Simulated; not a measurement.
# Cl2N2Ni2, PBE0: a self-consistent calculation at fixed positions

Program: an electronic-structure code (development build), plane waves with its own PAW datasets. The cell is a known structure type with other elements put in, at an estimated volume. It was generated, and needn't be a real material.

## Input

Lengths are in Å, energies in eV and positions fractional. Keys for the starting density, mixing and convergence are left out.

```yaml
crystal:
  lattice:
    - [3.868991, 0.0, 0.0]
    - [0.0, 3.20172, 0.0]
    - [0.0, 0.0, 7.668209]
  atoms:
    - { symbol: Cl, position: [0.0, 0.0, 0.33] }
    - { symbol: Cl, position: [0.5, 0.5, 0.67] }
    - { symbol: "N", position: [0.0, 0.0, 0.95] }
    - { symbol: "N", position: [0.5, 0.5, 0.05] }
    - { symbol: Ni, position: [0.0, 0.5, 0.1], spin: 2.0 }
    - { symbol: Ni, position: [0.5, 0.0, 0.9], spin: 2.0 }
kpoints:
  mp_grid: { grid: [5, 6, 3], shift: [0, 0, 0] }
magnetization:
  spin_polarized: true
scf:
  occupations: { method: fermi_dirac, width: 0.0194 }
hamiltonian:
  pseudopotentials: { kind: paw }
  xc: pbe0
basis:
  ecutwfc: 420
```

## Result

- Free energy: -14602.3087 eV per cell, -2433.7181 eV per atom (its zero depends on the PAW datasets)
- Energy extrapolated to zero smearing: -14602.3084 eV per cell
- Valence electrons: 60
- k-points at the start of the run: 24
- Spin: collinear
- Total spin moment of the cell: about 0.0 μB

Electrons near each atom are the smooth valence density's integral over a sphere (radii in Å: Cl 1.28, N 1.02, Ni 1.38). The spheres may overlap, only waves up to 11 Å⁻¹ are summed, and the values aren't ionic charges. The spin moments are the program's own, from other spheres that don't overlap.

| Atom | Electrons | Spin moment, μB |
|---|---|---|
| Cl 1 | 6.17 | -0.06 |
| Cl 2 | 6.17 | -0.06 |
| N 3 | 4.69 | -0.83 |
| N 4 | 4.69 | -0.83 |
| Ni 5 | 18.11 | 1.04 |
| Ni 6 | 18.11 | 1.04 |

Long-wave Fourier components of the smooth valence density, as its integral over the cell times exp(-iG·r), in electrons:

| h k l | d, Å | Re | Im |
|---|---|---|---|
| 0 0 1 | 7.668 | 30.3 | 0.00 |
| 0 0 2 | 3.834 | 10.5 | 0.00 |
| 1 0 1 | 3.454 | 0.00 | -21.7 |
| 1 0 -1 | 3.454 | 0.00 | 21.7 |
| 0 1 1 | 2.954 | 0.00 | 11.7 |
| 0 1 -1 | 2.954 | 0.00 | -11.7 |
| 1 0 2 | 2.723 | 0.00 | -15.8 |
| 1 0 -2 | 2.723 | 0.00 | 15.8 |
| 0 0 3 | 2.556 | 1.24 | 0.00 |
| 1 1 0 | 2.467 | -13.9 | 0.00 |
| 1 -1 0 | 2.467 | -13.9 | 0.00 |
| 0 1 2 | 2.458 | 0.00 | 30.3 |
| 0 1 -2 | 2.458 | 0.00 | -30.3 |
| 1 1 1 | 2.348 | -16.2 | 0.00 |

This state isn't known to be the ground state.
